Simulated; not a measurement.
# LuO6RuTe2, a composed functional: a self-consistent calculation at fixed positions

Program: an electronic-structure code (development build), plane waves with its own PAW datasets. The cell is a known structure type with other elements put in, at an estimated volume. It was generated, and needn't be a real material.

## Input

Lengths are in Å, energies in eV and positions fractional. Keys for the starting density, mixing and convergence are left out.

```yaml
crystal:
  lattice:
    - [0.0, 4.08423117, 4.08423117]
    - [4.08423117, 0.0, 4.08423117]
    - [4.08423117, 4.08423117, 0.0]
  atoms:
    - { symbol: Lu, position: [0.0, 0.0, 0.0] }
    - { symbol: O, position: [0.7369, 0.2631, 0.2631] }
    - { symbol: O, position: [0.2631, 0.7369, 0.2631] }
    - { symbol: O, position: [0.2631, 0.7369, 0.7369] }
    - { symbol: O, position: [0.7369, 0.2631, 0.7369] }
    - { symbol: O, position: [0.2631, 0.2631, 0.7369] }
    - { symbol: O, position: [0.7369, 0.7369, 0.2631] }
    - { symbol: Ru, position: [0.5, 0.5, 0.5] }
    - { symbol: Te, position: [0.25, 0.25, 0.25] }
    - { symbol: Te, position: [0.75, 0.75, 0.75] }
kpoints:
  mp_grid: { grid: [4, 4, 4], shift: [0.0, 0.0, 0.0] }
magnetization:
  spin_polarized: false
scf:
  occupations: { method: gaussian, width: 0.0901 }
  lower_state_search: "off"
hamiltonian:
  pseudopotentials: { kind: paw }
  xc: { exchange: { b88: 0.87, slater: 0.13 }, correlation: pbe }
basis:
  ecutwfc: 420
```

## Result

- Free energy: -37924.0094 eV per cell, -3792.4009 eV per atom (its zero depends on the PAW datasets)
- Energy extrapolated to zero smearing: -37923.9965 eV per cell
- Valence electrons: 109
- k-points at the start of the run: 8
- Spin: not polarised

Electrons near each atom are the smooth valence density's integral over a sphere (radii in Å: Lu 1.40, O 0.95, Ru 1.40, Te 1.40). The spheres may overlap, only waves up to 11 Å⁻¹ are summed, and the values aren't ionic charges.

| Atom | Electrons |
|---|---|
| Lu 1 | 23.37 |
| O 2 | 5.61 |
| O 3 | 5.61 |
| O 4 | 5.61 |
| O 5 | 5.61 |
| O 6 | 5.61 |
| O 7 | 5.61 |
| Ru 8 | 16.10 |
| Te 9 | 13.65 |
| Te 10 | 13.65 |

Long-wave Fourier components of the smooth valence density, as its integral over the cell times exp(-iG·r), in electrons:

| h k l | d, Å | Re | Im |
|---|---|---|---|
| 0 0 1 | 4.716 | 5.70 | 0.00 |
| 0 1 0 | 4.716 | 5.70 | 0.00 |
| 1 0 0 | 4.716 | 5.70 | 0.00 |
| 1 1 1 | 4.716 | 5.70 | 0.00 |
| 0 1 1 | 4.084 | 19.1 | 0.00 |
| 1 0 1 | 4.084 | 19.1 | 0.00 |
| 1 1 0 | 4.084 | 19.1 | 0.00 |
| 0 1 -1 | 2.888 | 35.4 | 0.00 |
| 1 0 -1 | 2.888 | 35.4 | 0.00 |
| 1 1 2 | 2.888 | 35.4 | 0.00 |
| 1 2 1 | 2.888 | 35.4 | 0.00 |
| 1 -1 0 | 2.888 | 35.4 | 0.00 |
| 2 1 1 | 2.888 | 35.4 | 0.00 |
| 1 1 -1 | 2.463 | 8.00 | 0.00 |

This state isn't known to be the ground state.
